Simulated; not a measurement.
# Sc3NIn, PBEsol with spin-orbit coupling: a self-consistent calculation at fixed positions

Program: an electronic-structure code (development build), plane waves with its own PAW datasets. The cell is a crystal's, with a point defect. It was generated, and needn't be a real material.

## Input

Lengths are in Å, energies in eV and positions fractional. Keys for the starting density, mixing and convergence are left out.

```yaml
crystal:
  lattice:
    - [4.425607, 0.02138, -0.016929]
    - [0.02138, 4.475452, -0.054523]
    - [-0.016929, -0.054523, 4.436841]
  atoms:
    - { symbol: Sc, position: [0.039655, 0.010622, 0.993879] }
    - { symbol: "N", position: [0.515888, 0.476987, 0.529589] }
    - { symbol: Sc, position: [0.446092, 0.54262, 0.080744] }
    - { symbol: In, position: [0.032675, 0.555706, 0.5259] }
    - { symbol: Sc, position: [0.501651, 0.012914, 0.546389] }
kpoints:
  mp_grid: { grid: [4, 4, 4], shift: [0.5, 0.5, 0.5] }
magnetization:
  noncollinear: true
  spin_orbit: true
scf:
  occupations: { method: fermi_dirac }
hamiltonian:
  pseudopotentials: { kind: paw_fr }
  xc: pbesol
basis:
  ecutwfc: 420
```

## Result

- Free energy: -12241.3288 eV per cell, -2448.2658 eV per atom (its zero depends on the PAW datasets)
- Energy extrapolated to zero smearing: -12241.2377 eV per cell
- Valence electrons: 51
- k-points at the start of the run: 32
- Spin: spinor wavefunctions, with every site's spin moment under 0.01 μB

Electrons near each atom are the smooth valence density's integral over a sphere (radii in Å: Sc 1.40, N 1.02, In 1.40). The spheres may overlap, only waves up to 11 Å⁻¹ are summed, and the values aren't ionic charges.

| Atom | Electrons |
|---|---|
| Sc 1 | 9.65 |
| N 2 | 4.90 |
| Sc 3 | 9.92 |
| In 4 | 11.81 |
| Sc 5 | 9.84 |

Long-wave Fourier components of the smooth valence density, as its integral over the cell times exp(-iG·r), in electrons:

| h k l | d, Å | Re | Im |
|---|---|---|---|
| 0 1 0 | 4.474 | -4.98 | 3.82 |
| 0 0 1 | 4.436 | -6.33 | 1.02 |
| 1 0 0 | 4.425 | -2.60 | -6.37 |
| 0 1 -1 | 3.189 | 4.84 | -3.97 |
| 1 1 0 | 3.161 | 3.12 | 3.41 |
| 1 0 -1 | 3.145 | 3.91 | -4.38 |
| 1 -1 0 | 3.132 | 0.84 | -0.01 |
| 1 0 1 | 3.121 | 2.23 | -0.38 |
| 0 1 1 | 3.112 | 6.07 | 2.85 |
| 1 1 -1 | 2.602 | 18.3 | -0.99 |
| 1 -1 1 | 2.573 | 20.0 | -0.29 |
| 1 1 1 | 2.547 | 17.0 | -9.64 |
| 1 -1 -1 | 2.544 | 15.8 | 7.76 |
| 0 2 0 | 2.237 | 20.0 | -6.60 |

This state isn't known to be the ground state.
